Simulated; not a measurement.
# Pr2Pt10, PBE: a self-consistent calculation at fixed positions

Program: an electronic-structure code (development build), plane waves with its own PAW datasets. The cell matches entry 1537893 of the Crystallography Open Database, at 1.037 times its volume per atom.

## Input

Lengths are in Å, energies in eV and positions fractional. Keys for the starting density, mixing and convergence are left out.

```yaml
crystal:
  lattice:
    - [10.82636161, 0.0, 0.0]
    - [-2.7065904, 4.68794819, 0.0]
    - [0.0, 0.0, 4.43844387]
  atoms:
    - { symbol: Pr, position: [0.0, 0.0, 0.0], spin: 2.0 }
    - { symbol: Pr, position: [0.5, 0.0, 0.0], spin: -2.0 }
    - { symbol: Pt, position: [0.25, 0.0, 0.5] }
    - { symbol: Pt, position: [0.75, 0.0, 0.5] }
    - { symbol: Pt, position: [0.25, 0.5, 0.5] }
    - { symbol: Pt, position: [0.75, 0.5, 0.5] }
    - { symbol: Pt, position: [0.0, 0.5, 0.5] }
    - { symbol: Pt, position: [0.5, 0.5, 0.5] }
    - { symbol: Pt, position: [0.16665, 0.6667, 0.0] }
    - { symbol: Pt, position: [0.66665, 0.6667, 0.0] }
    - { symbol: Pt, position: [0.3333, 0.3333, 0.0] }
    - { symbol: Pt, position: [0.8333, 0.3333, 0.0] }
kpoints:
  mp_grid: { grid: [2, 4, 4], shift: [0.0, 0.0, 0.0] }
magnetization:
  spin_polarized: true
scf:
  occupations: { method: fermi_dirac }
hamiltonian:
  pseudopotentials: { kind: paw }
  xc: pbe
basis:
  ecutwfc: 420
```

## Result

- Free energy: -139107.8964 eV per cell, -11592.3247 eV per atom (its zero depends on the PAW datasets)
- Energy extrapolated to zero smearing: -139107.5943 eV per cell
- Valence electrons: 206
- k-points at the start of the run: 20 (the crystal's symmetry wasn't imposed)
- Spin: collinear

Electrons near each atom are the smooth valence density's integral over a sphere (radii in Å: Pr 1.40, Pt 1.40). The spheres may overlap, only waves up to 11 Å⁻¹ are summed, and the values aren't ionic charges. The spin moments are the program's own, from other spheres that don't overlap.

| Atom | Electrons | Spin moment, μB |
|---|---|---|
| Pr 1 | 10.34 | 2.01 |
| Pr 2 | 10.34 | -2.01 |
| Pt 3 | 17.09 | 0.00 |
| Pt 4 | 17.09 | 0.00 |
| Pt 5 | 17.08 | 0.00 |
| Pt 6 | 17.08 | 0.00 |
| Pt 7 | 17.08 | -0.01 |
| Pt 8 | 17.08 | 0.01 |
| Pt 9 | 17.07 | -0.01 |
| Pt 10 | 17.07 | 0.01 |
| Pt 11 | 17.07 | 0.01 |
| Pt 12 | 17.07 | -0.01 |

Long-wave Fourier components of the smooth valence density, as its integral over the cell times exp(-iG·r), in electrons:

| h k l | d, Å | Re | Im |
|---|---|---|---|
| 2 0 0 | 4.688 | -40.3 | -0.01 |
| 2 -1 0 | 4.688 | -40.3 | -0.01 |
| 0 1 0 | 4.688 | -40.2 | 0.00 |
| 0 0 1 | 4.438 | -11.1 | 0.00 |
| 2 0 1 | 3.223 | 12.2 | -0.01 |
| 2 0 -1 | 3.223 | 12.2 | -0.01 |
| 2 -1 1 | 3.223 | 12.2 | -0.01 |
| 2 -1 -1 | 3.223 | 12.2 | -0.01 |
| 0 1 1 | 3.223 | 12.2 | 0.00 |
| 0 1 -1 | 3.223 | 12.2 | 0.00 |
| 4 -1 0 | 2.707 | 28.6 | 0.02 |
| 2 1 0 | 2.707 | 28.6 | 0.01 |
| 2 -2 0 | 2.707 | 28.6 | 0.01 |
| 4 0 0 | 2.344 | 39.7 | -0.01 |

This state isn't known to be the ground state. An open f shell has many self-consistent states, and a run often ends in a higher one.
